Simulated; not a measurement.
# Cu2Au2, PBE: a self-consistent calculation at fixed positions

Program: an electronic-structure code (development build), plane waves with its own PAW datasets. The cell is a known structure type with other elements put in, then strained and with its atoms displaced. It was generated, and needn't be a real material.

## Input

Lengths are in Å, energies in eV and positions fractional. Keys for the starting density, mixing and convergence are left out.

```yaml
crystal:
  lattice:
    - [3.990853, -0.022265, 0.004617]
    - [-0.022265, 3.992503, -0.001258]
    - [0.003436, -0.000936, 2.95737]
  atoms:
    - { symbol: Cu, position: [0.096257, 0.540133, 0.5755] }
    - { symbol: Cu, position: [0.598889, 0.027091, 0.47004] }
    - { symbol: Au, position: [0.043339, 0.974962, 0.024028] }
    - { symbol: Au, position: [0.467356, 0.479309, 0.041515] }
kpoints:
  mp_grid: { grid: [5, 5, 6], shift: [0.0, 0.5, 0.5] }
magnetization:
  spin_polarized: false
scf:
  occupations: { method: fermi_dirac }
  lower_state_search: "off"
hamiltonian:
  pseudopotentials: { kind: paw }
  xc: pbe
basis:
  ecutwfc: 420
```

## Result

- Free energy: -39543.3298 eV per cell, -9885.8324 eV per atom (its zero depends on the PAW datasets)
- Energy extrapolated to zero smearing: -39543.3066 eV per cell
- Valence electrons: 76
- k-points at the start of the run: 75
- Spin: not polarised

Electrons near each atom are the smooth valence density's integral over a sphere (radii in Å: Cu 1.40, Au 1.40). The spheres may overlap, only waves up to 11 Å⁻¹ are summed, and the values aren't ionic charges.

| Atom | Electrons |
|---|---|
| Cu 1 | 20.32 |
| Cu 2 | 19.50 |
| Au 3 | 18.58 |
| Au 4 | 18.80 |

Long-wave Fourier components of the smooth valence density, as its integral over the cell times exp(-iG·r), in electrons:

| h k l | d, Å | Re | Im |
|---|---|---|---|
| 0 1 0 | 3.992 | 0.21 | 1.68 |
| 1 0 0 | 3.991 | -0.07 | -6.52 |
| 0 0 1 | 2.957 | -4.53 | -0.82 |
| 1 -1 0 | 2.838 | -4.92 | 7.33 |
| 1 1 0 | 2.807 | 2.16 | 23.2 |
| 1 0 1 | 2.379 | 4.83 | 2.73 |
| 0 1 -1 | 2.377 | 0.76 | 6.66 |
| 0 1 1 | 2.376 | -3.18 | -7.54 |
| 1 0 -1 | 2.373 | -2.98 | -12.8 |
| 1 -1 1 | 2.050 | 32.4 | -16.9 |
| 1 -1 -1 | 2.046 | 34.7 | -5.11 |
| 1 1 1 | 2.037 | 26.4 | -19.1 |
| 1 1 -1 | 2.035 | 30.3 | -9.56 |
| 0 2 0 | 1.996 | 34.1 | -5.32 |

This state isn't known to be the ground state.
